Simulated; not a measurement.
# La2, r2SCAN: a self-consistent calculation at fixed positions

Program: an electronic-structure code (development build), plane waves with its own PAW datasets. The cell is a known structure type with other elements put in, at an estimated volume. It was generated, and needn't be a real material.

## Input

Lengths are in Å, energies in eV and positions fractional. Keys for the starting density, mixing and convergence are left out.

```yaml
crystal:
  lattice:
    - [4.28485, 0.0, 0.0]
    - [-2.142425, 3.71079, 0.0]
    - [0.0, 0.0, 7.057988]
  atoms:
    - { symbol: La, position: [0.33333, 0.66667, 0.25] }
    - { symbol: La, position: [0.66666, 0.33333, 0.75] }
kpoints:
  mp_grid: { grid: [5, 5, 3], shift: [0.0, 0.0, 0.0] }
magnetization:
  spin_polarized: false
scf:
  occupations: { method: fermi_dirac }
  lower_state_search: "off"
hamiltonian:
  pseudopotentials: { kind: paw }
  xc: r2scan
basis:
  ecutwfc: 500
```

## Result

- Free energy: -12528.5392 eV per cell, -6264.2696 eV per atom (its zero depends on the PAW datasets)
- Energy extrapolated to zero smearing: -12528.4459 eV per cell
- Valence electrons: 22
- k-points at the start of the run: 10
- Spin: not polarised

Electrons near each atom are the smooth valence density's integral over a sphere (radii in Å: La 1.40). The spheres may overlap, only waves up to 11 Å⁻¹ are summed, and the values aren't ionic charges.

| Atom | Electrons |
|---|---|
| La 1 | 8.05 |
| La 2 | 8.05 |

Long-wave Fourier components of the smooth valence density, as its integral over the cell times exp(-iG·r), in electrons:

| h k l | d, Å | Re | Im |
|---|---|---|---|
| 0 1 0 | 3.711 | -5.27 | 0.00 |
| 1 0 0 | 3.711 | -5.27 | 0.00 |
| 1 -1 0 | 3.711 | -5.27 | 0.00 |
| 0 0 2 | 3.529 | -9.85 | 0.00 |
| 0 1 1 | 3.284 | 7.73 | 0.00 |
| 0 1 -1 | 3.284 | -7.73 | 0.00 |
| 1 0 1 | 3.284 | -7.73 | 0.00 |
| 1 0 -1 | 3.284 | 7.73 | 0.00 |
| 1 -1 1 | 3.284 | 7.73 | 0.00 |
| 1 -1 -1 | 3.284 | -7.73 | 0.00 |
| 0 1 2 | 2.557 | 3.04 | 0.00 |
| 0 1 -2 | 2.557 | 3.04 | 0.00 |
| 1 0 2 | 2.557 | 3.04 | 0.00 |
| 1 0 -2 | 2.557 | 3.04 | 0.00 |

This state isn't known to be the ground state.
